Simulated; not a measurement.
# K2Sb2Al2O7, PBE: a self-consistent calculation at fixed positions

Program: an electronic-structure code (development build), plane waves with its own PAW datasets. The cell is strained, with displaced atoms. It was generated, and needn't be a real material.

## Input

Lengths are in Å, energies in eV and positions fractional. Keys for the starting density, mixing and convergence are left out.

```yaml
crystal:
  lattice:
    - [5.738388, 0.085008, -0.023293]
    - [-2.795575, 4.907623, 0.048771]
    - [-0.03327, 0.061228, 8.054566]
  atoms:
    - { symbol: K, position: [0.327324, 0.651747, 0.59914] }
    - { symbol: K, position: [0.688543, 0.344513, 0.389048] }
    - { symbol: Sb, position: [0.310228, 0.661851, 0.149461] }
    - { symbol: Sb, position: [0.669719, 0.351312, 0.852919] }
    - { symbol: Al, position: [0.000473, 0.00606, 0.209236] }
    - { symbol: Al, position: [0.014368, 0.005014, 0.79129] }
    - { symbol: O, position: [0.171785, 0.824904, 0.286677] }
    - { symbol: O, position: [0.147307, 0.311957, 0.303606] }
    - { symbol: O, position: [0.679287, 0.849503, 0.293225] }
    - { symbol: O, position: [0.809062, 0.138595, 0.701962] }
    - { symbol: O, position: [0.325063, 0.145658, 0.704366] }
    - { symbol: O, position: [0.823803, 0.647642, 0.711581] }
    - { symbol: O, position: [0.990654, 0.003422, 0.000191] }
kpoints:
  mp_grid: { grid: [4, 4, 3], shift: [0.5, 0.0, 0.0] }
magnetization:
  spin_polarized: false
scf:
  occupations: { method: fermi_dirac }
  lower_state_search: "off"
hamiltonian:
  pseudopotentials: { kind: paw }
  xc: pbe
basis:
  ecutwfc: 420
```

## Result

- Free energy: -21100.5441 eV per cell, -1623.1188 eV per atom (its zero depends on the PAW datasets)
- Energy extrapolated to zero smearing: -21100.5441 eV per cell
- Valence electrons: 96
- k-points at the start of the run: 24
- Spin: not polarised

Electrons near each atom are the smooth valence density's integral over a sphere (radii in Å: K 1.40, Sb 1.40, Al 1.40, O 0.95). The spheres may overlap, only waves up to 11 Å⁻¹ are summed, and the values aren't ionic charges.

| Atom | Electrons |
|---|---|
| K 1 | 7.83 |
| K 2 | 7.83 |
| Sb 3 | 13.33 |
| Sb 4 | 13.39 |
| Al 5 | 4.74 |
| Al 6 | 4.35 |
| O 7 | 5.81 |
| O 8 | 5.73 |
| O 9 | 5.69 |
| O 10 | 5.67 |
| O 11 | 5.73 |
| O 12 | 5.79 |
| O 13 | 5.86 |

Long-wave Fourier components of the smooth valence density, as the integral over the cell of the density times exp(-iG·r), in electrons:

| h k l | d, Å | Re | Im |
|---|---|---|---|
| 0 0 1 | 8.054 | 0.75 | -0.57 |
| 1 0 0 | 5.028 | -1.85 | 0.80 |
| 0 1 0 | 4.948 | -5.17 | 0.25 |
| 1 -1 0 | 4.900 | -5.80 | -0.29 |
| 1 0 1 | 4.266 | -14.1 | -2.58 |
| 1 0 -1 | 4.265 | 20.5 | 2.63 |
| 0 1 1 | 4.245 | 18.5 | 0.16 |
| 1 -1 -1 | 4.214 | -14.5 | -3.77 |
| 0 1 -1 | 4.188 | -13.4 | 1.19 |
| 1 -1 1 | 4.159 | 20.6 | 0.50 |
| 0 0 2 | 4.027 | -25.9 | 0.37 |
| 0 1 2 | 3.147 | 19.3 | -1.98 |
| 1 0 2 | 3.144 | -20.0 | -0.50 |
| 1 0 -2 | 3.143 | 21.7 | -0.98 |

This state isn't known to be the ground state.
